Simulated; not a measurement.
# H8Na2Ga2, PBE: a self-consistent calculation at fixed positions

Program: an electronic-structure code (development build), plane waves with its own PAW datasets. The cell is a slab in vacuum. It was generated, and needn't be a real material.

## Input

Lengths are in Å, energies in eV and positions fractional. Keys for the starting density, mixing and convergence are left out.

```yaml
crystal:
  lattice:
    - [4.676045, 0.0, 0.0]
    - [0.532117, -4.735434, 0.0]
    - [0.0, 0.0, 15.796081]
  atoms:
    - { symbol: H, position: [0.216479, 0.189002, 0.099544] }
    - { symbol: H, position: [0.782952, 0.869709, 0.347126] }
    - { symbol: H, position: [0.169314, 0.191515, 0.33198] }
    - { symbol: H, position: [0.827733, 0.805278, 0.117567] }
    - { symbol: H, position: [0.29921, 0.702831, 0.026479] }
    - { symbol: H, position: [0.688896, 0.315296, 0.25621] }
    - { symbol: H, position: [0.658803, 0.370697, 0.405393] }
    - { symbol: H, position: [0.291764, 0.712035, 0.196325] }
    - { symbol: Na, position: [0.636422, 0.36892, 0.098532] }
    - { symbol: Na, position: [0.372329, 0.658672, 0.336212] }
    - { symbol: Ga, position: [0.139373, 0.85187, 0.101416] }
    - { symbol: Ga, position: [0.813832, 0.184908, 0.323455] }
kpoints:
  mp_grid: { grid: [4, 4, 1], shift: [0.5, 0.5, 0.0] }
magnetization:
  spin_polarized: false
scf:
  occupations: { method: fermi_dirac }
  lower_state_search: "off"
hamiltonian:
  pseudopotentials: { kind: paw }
  xc: pbe
basis:
  ecutwfc: 420
```

## Result

- Free energy: -10665.6815 eV per cell, -888.8068 eV per atom (its zero depends on the PAW datasets)
- Energy extrapolated to zero smearing: -10665.6815 eV per cell
- Valence electrons: 52
- k-points at the start of the run: 8
- Spin: not polarised

Electrons near each atom are the smooth valence density's integral over a sphere (radii in Å: H 0.66, Na 1.40, Ga 1.40). The spheres may overlap, only waves up to 11 Å⁻¹ are summed, and the values aren't ionic charges.

| Atom | Electrons |
|---|---|
| H 1 | 0.66 |
| H 2 | 0.69 |
| H 3 | 0.66 |
| H 4 | 0.70 |
| H 5 | 0.70 |
| H 6 | 0.83 |
| H 7 | 0.66 |
| H 8 | 0.64 |
| Na 9 | 8.19 |
| Na 10 | 8.21 |
| Ga 11 | 12.51 |
| Ga 12 | 12.74 |

Long-wave Fourier components of the smooth valence density, as the integral over the cell of the density times exp(-iG·r), in electrons:

| h k l | d, Å | Re | Im |
|---|---|---|---|
| 0 0 1 | 15.796 | 8.06 | -37.4 |
| 0 0 2 | 7.898 | -5.93 | -2.50 |
| 0 0 3 | 5.265 | 14.2 | -18.2 |
| 0 1 0 | 4.735 | 1.68 | -0.39 |
| 1 0 0 | 4.647 | 0.83 | 1.76 |
| 0 1 1 | 4.536 | -0.46 | 4.03 |
| 0 1 -1 | 4.536 | 3.29 | 6.87 |
| 1 0 1 | 4.458 | 5.53 | -6.37 |
| 1 0 -1 | 4.458 | -0.40 | -5.31 |
| 0 1 2 | 4.061 | 6.09 | 2.67 |
| 0 1 -2 | 4.061 | -7.35 | 5.88 |
| 1 0 2 | 4.005 | -6.91 | -7.93 |
| 1 0 -2 | 4.005 | 7.36 | -1.21 |
| 0 0 4 | 3.949 | -22.7 | -27.4 |

This state isn't known to be the ground state.
